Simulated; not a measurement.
# Ag4O2, r2SCAN: a self-consistent calculation at fixed positions

Program: an electronic-structure code (development build), plane waves with its own PAW datasets. The cell is a known structure type with other elements put in, at an estimated volume. It was generated, and needn't be a real material.

## Input

Lengths are in Å, energies in eV and positions fractional. Keys for the starting density, mixing and convergence are left out.

```yaml
crystal:
  lattice:
    - [4.757195, 0.0, 0.0]
    - [0.0, 4.757195, 0.0]
    - [0.0, 0.0, 4.757195]
  atoms:
    - { symbol: Ag, position: [0.25, 0.25, 0.25] }
    - { symbol: Ag, position: [0.25, 0.75, 0.75] }
    - { symbol: Ag, position: [0.75, 0.75, 0.25] }
    - { symbol: Ag, position: [0.75, 0.25, 0.75] }
    - { symbol: O, position: [0.0, 0.0, 0.0] }
    - { symbol: O, position: [0.5, 0.5, 0.5] }
kpoints:
  mp_grid: { grid: [4, 4, 4], shift: [0.0, 0.0, 0.0] }
magnetization:
  spin_polarized: false
scf:
  occupations: { method: gaussian, width: 0.1147 }
  lower_state_search: "off"
hamiltonian:
  pseudopotentials: { kind: paw }
  xc: r2scan
basis:
  ecutwfc: 500
```

## Result

- Free energy: -31548.6283 eV per cell, -5258.1047 eV per atom (its zero depends on the PAW datasets)
- Energy extrapolated to zero smearing: -31548.6277 eV per cell
- Valence electrons: 88
- k-points at the start of the run: 10
- Spin: not polarised

Electrons near each atom are the smooth valence density's integral over a sphere (radii in Å: Ag 1.40, O 0.95). The spheres may overlap, only waves up to 11 Å⁻¹ are summed, and the values aren't ionic charges.

| Atom | Electrons |
|---|---|
| Ag 1 | 18.13 |
| Ag 2 | 18.13 |
| Ag 3 | 18.13 |
| Ag 4 | 18.13 |
| O 5 | 5.69 |
| O 6 | 5.69 |

Long-wave Fourier components of the smooth valence density, as its integral over the cell times exp(-iG·r), in electrons:

| h k l | d, Å | Re | Im |
|---|---|---|---|
| 0 1 1 | 3.364 | 9.43 | 0.00 |
| 0 1 -1 | 3.364 | 9.43 | 0.00 |
| 1 0 1 | 3.364 | 9.43 | 0.00 |
| 1 0 -1 | 3.364 | 9.43 | 0.00 |
| 1 1 0 | 3.364 | 9.43 | 0.00 |
| 1 -1 0 | 3.364 | 9.43 | 0.00 |
| 1 1 1 | 2.747 | 0.00 | 47.3 |
| 1 1 -1 | 2.747 | 0.00 | -47.3 |
| 1 -1 1 | 2.747 | 0.00 | -47.3 |
| 1 -1 -1 | 2.747 | 0.00 | 47.3 |
| 0 0 2 | 2.379 | -34.1 | 0.00 |
| 0 2 0 | 2.379 | -34.1 | 0.00 |
| 2 0 0 | 2.379 | -34.1 | 0.00 |
| 1 1 2 | 1.942 | 5.81 | 0.00 |

This state isn't known to be the ground state.
